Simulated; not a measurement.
# P2Fe2Se6, r2SCAN +U: a self-consistent calculation at fixed positions

Program: an electronic-structure code (development build), plane waves with its own PAW datasets. The cell is strained, with displaced atoms. It was generated, and needn't be a real material.

## Input

Lengths are in Å, energies in eV and positions fractional. Keys for the starting density, mixing and convergence are left out.

```yaml
crystal:
  lattice:
    - [6.306416, -0.008166, -0.010791]
    - [-3.166933, 1.859652, 6.594896]
    - [3.16028, -5.460331, -0.035664]
  atoms:
    - { symbol: P, position: [0.51193, 0.670396, 0.573366] }
    - { symbol: Fe, position: [0.866605, 0.498688, 0.837997], spin: 4.0 }
    - { symbol: Fe, position: [0.170459, 0.510705, 0.15385], spin: -4.0 }
    - { symbol: Se, position: [0.520724, 0.737051, 0.944023] }
    - { symbol: Se, position: [0.96007, 0.777237, 0.228672] }
    - { symbol: Se, position: [0.251994, 0.785242, 0.626902] }
    - { symbol: P, position: [0.434777, 0.318133, 0.446827] }
    - { symbol: Se, position: [0.436249, 0.213766, 0.071387] }
    - { symbol: Se, position: [0.077226, 0.23832, 0.743276] }
    - { symbol: Se, position: [0.712705, 0.281913, 0.427482] }
kpoints:
  mp_grid: { grid: [4, 3, 4], shift: [0.0, 0.0, 0.0] }
magnetization:
  spin_polarized: true
scf:
  occupations: { method: cold, width: 0.2661 }
hamiltonian:
  pseudopotentials: { kind: paw }
  xc: r2scan
  hubbard:
    sites: [{ species: Fe, l: d, u_eff: 4.26 }]
    projectors: all-electron-ortho-atomic
basis:
  ecutwfc: 500
```

## Result

- Free energy: -43355.9246 eV per cell, -4335.5925 eV per atom (its zero depends on the PAW datasets)
- Energy extrapolated to zero smearing: -43355.9246 eV per cell
- Valence electrons: 138
- k-points at the start of the run: 26
- Spin: collinear
- Total spin moment of the cell: about 0.0 μB

Electrons near each atom are the smooth valence density's integral over a sphere (radii in Å: P 1.39, Fe 1.40, Se 1.40). The spheres may overlap, only waves up to 11 Å⁻¹ are summed, and the values aren't ionic charges. The spin moments are the program's own, from other spheres that don't overlap.

| Atom | Electrons | Spin moment, μB |
|---|---|---|
| P 1 | 5.14 | 0.00 |
| Fe 2 | 14.94 | 3.59 |
| Fe 3 | 15.07 | -3.47 |
| Se 4 | 15.25 | -0.01 |
| Se 5 | 14.94 | -0.02 |
| Se 6 | 15.34 | 0.00 |
| P 7 | 6.06 | 0.00 |
| Se 8 | 15.14 | 0.00 |
| Se 9 | 15.26 | 0.00 |
| Se 10 | 15.64 | 0.00 |

Long-wave Fourier components of the smooth valence density, as its integral over the cell times exp(-iG·r), in electrons:

| h k l | d, Å | Re | Im |
|---|---|---|---|
| 0 1 0 | 6.579 | -26.7 | 0.84 |
| 1 -1 1 | 5.279 | -6.31 | 2.06 |
| 1 0 0 | 5.261 | 5.15 | -9.98 |
| 0 0 1 | 5.244 | 13.6 | 3.44 |
| 0 1 -1 | 4.798 | -9.59 | 6.92 |
| 1 -1 0 | 4.768 | -19.9 | -7.46 |
| 1 0 1 | 4.764 | -2.24 | -2.30 |
| 1 -2 1 | 3.678 | -14.4 | -11.8 |
| 1 1 0 | 3.664 | -1.86 | -1.45 |
| 0 1 1 | 3.639 | -9.43 | 5.46 |
| 0 2 0 | 3.289 | -43.6 | 3.04 |
| 0 2 -1 | 3.215 | 8.67 | -11.3 |
| 1 -2 0 | 3.194 | 22.0 | -2.92 |
| 1 1 1 | 3.187 | 16.9 | 1.91 |

This state isn't known to be the ground state.
